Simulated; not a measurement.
# Sb4Ni4Tb4, PBE: a self-consistent calculation at fixed positions

Program: an electronic-structure code (development build), plane waves with its own PAW datasets. The cell is disordered. It was generated, and needn't be a real material.

## Input

Lengths are in Å, energies in eV and positions fractional. Keys for the starting density, mixing and convergence are left out.

```yaml
crystal:
  lattice:
    - [5.556557, -0.706575, 0.43776]
    - [-0.696331, 5.939927, 0.037875]
    - [0.13277, -0.233356, 8.176134]
  atoms:
    - { symbol: Sb, position: [0.886606, 0.120031, 0.625147] }
    - { symbol: Sb, position: [0.155867, 0.997019, 0.994811] }
    - { symbol: Sb, position: [0.577558, 0.91735, 0.867327] }
    - { symbol: Sb, position: [0.614813, 0.70593, 0.142168] }
    - { symbol: Ni, position: [0.388051, 0.28862, 0.184773] }
    - { symbol: Ni, position: [0.784082, 0.198667, 0.07994] }
    - { symbol: Ni, position: [0.151844, 0.601237, 0.129916] }
    - { symbol: Ni, position: [0.738954, 0.016689, 0.349306] }
    - { symbol: Tb, position: [0.297762, 0.853602, 0.562377] }
    - { symbol: Tb, position: [0.815543, 0.500861, 0.421811] }
    - { symbol: Tb, position: [0.888795, 0.57588, 0.845186] }
    - { symbol: Tb, position: [0.353602, 0.356839, 0.740518] }
kpoints:
  mp_grid: { grid: [4, 3, 3], shift: [0.5, 0.5, 0.5] }
magnetization:
  spin_polarized: false
scf:
  occupations: { method: fermi_dirac }
  lower_state_search: "off"
hamiltonian:
  pseudopotentials: { kind: paw }
  xc: pbe
basis:
  ecutwfc: 420
```

## Result

- Free energy: -89050.5814 eV per cell, -7420.8818 eV per atom (its zero depends on the PAW datasets)
- Energy extrapolated to zero smearing: -89048.9885 eV per cell
- Valence electrons: 208
- k-points at the start of the run: 18
- Spin: not polarised

Electrons near each atom are the smooth valence density's integral over a sphere (radii in Å: Sb 1.40, Ni 1.38, Tb 1.40). The spheres may overlap, only waves up to 11 Å⁻¹ are summed, and the values aren't ionic charges.

| Atom | Electrons |
|---|---|
| Sb 1 | 13.41 |
| Sb 2 | 13.36 |
| Sb 3 | 13.50 |
| Sb 4 | 13.38 |
| Ni 5 | 17.46 |
| Ni 6 | 17.58 |
| Ni 7 | 17.52 |
| Ni 8 | 17.63 |
| Tb 9 | 16.95 |
| Tb 10 | 16.92 |
| Tb 11 | 17.11 |
| Tb 12 | 17.03 |

Long-wave Fourier components of the smooth valence density, as its integral over the cell times exp(-iG·r), in electrons:

| h k l | d, Å | Re | Im |
|---|---|---|---|
| 0 0 1 | 8.142 | 22.9 | -10.8 |
| 0 1 0 | 5.807 | 3.08 | -6.00 |
| 1 0 0 | 5.430 | -0.35 | 17.2 |
| 1 0 1 | 4.729 | 13.0 | -2.63 |
| 0 1 -1 | 4.729 | -2.56 | -5.73 |
| 0 1 1 | 4.726 | -11.1 | 2.75 |
| 1 -1 0 | 4.543 | -18.2 | 5.03 |
| 1 0 -1 | 4.332 | -15.0 | -13.1 |
| 1 -1 1 | 4.109 | 13.2 | 3.57 |
| 0 0 2 | 4.071 | -2.02 | -21.7 |
| 1 -1 -1 | 3.840 | -2.95 | -5.19 |
| 1 1 0 | 3.565 | -3.49 | 13.0 |
| 1 0 2 | 3.416 | -17.8 | 9.72 |
| 1 1 1 | 3.342 | 7.71 | 5.37 |

This state isn't known to be the ground state.
